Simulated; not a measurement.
# W2, PBE: a self-consistent calculation at fixed positions

Program: an electronic-structure code (development build), plane waves with its own PAW datasets. The cell matches entry 9006496 of the Crystallography Open Database, at 1.014 times its volume per atom.

## Input

Lengths are in Å, energies in eV and positions fractional. Keys for the starting density, mixing and convergence are left out.

```yaml
crystal:
  lattice:
    - [-1.60330949, 1.60330949, 1.60330949]
    - [3.20661898, -3.20661898, 3.20661898]
    - [1.60330949, 1.60330949, -1.60330949]
  atoms:
    - { symbol: W, position: [0.0, 0.0, 0.0], spin: 1, spin_axis: [0.79225, 0.19125, -0.57945] }
    - { symbol: W, position: [0.0, 0.5, 0.0], spin: 1, spin_axis: [0.03104, -0.19823, 0.97966] }
kpoints:
  mp_grid: { grid: [8, 4, 8], shift: [0.5, 0.5, 0.5] }
magnetization:
  noncollinear: true
  spin_orbit: false
scf:
  occupations: { method: fermi_dirac }
hamiltonian:
  pseudopotentials: { kind: paw }
  xc: pbe
basis:
  ecutwfc: 420
```

## Result

- Free energy: -20769.6434 eV per cell, -10384.8217 eV per atom (its zero depends on the PAW datasets)
- Energy extrapolated to zero smearing: -20769.6204 eV per cell
- Valence electrons: 28
- k-points at the start of the run: 256 (the crystal's symmetry wasn't imposed)
- Spin: spinor wavefunctions, with every site's spin moment under 0.01 μB

Electrons near each atom are the smooth valence density's integral over a sphere (radii in Å: W 1.40). The spheres may overlap, only waves up to 11 Å⁻¹ are summed, and the values aren't ionic charges.

| Atom | Electrons |
|---|---|
| W 1 | 12.57 |
| W 2 | 12.57 |

Long-wave Fourier components of the smooth valence density, as its integral over the cell times exp(-iG·r), in electrons:

| h k l | d, Å | Re | Im |
|---|---|---|---|
| 0 0 1 | 2.267 | 9.76 | 0.00 |
| 0 2 0 | 2.267 | 9.76 | 0.00 |
| 0 2 -1 | 2.267 | 9.76 | 0.00 |
| 1 0 0 | 2.267 | 9.76 | 0.00 |
| 1 0 -1 | 2.267 | 9.76 | 0.00 |
| 1 -2 0 | 2.267 | 9.76 | 0.00 |
| 1 2 -1 | 1.603 | 4.45 | 0.00 |
| 1 -2 1 | 1.603 | 4.45 | 0.00 |
| 1 -2 -1 | 1.603 | 4.45 | 0.00 |
| 0 2 1 | 1.309 | 2.15 | 0.00 |
| 0 2 -2 | 1.309 | 2.15 | 0.00 |
| 0 4 -1 | 1.309 | 2.15 | 0.00 |
| 1 0 1 | 1.309 | 2.15 | 0.00 |
| 1 0 -2 | 1.309 | 2.15 | 0.00 |

This state isn't known to be the ground state.
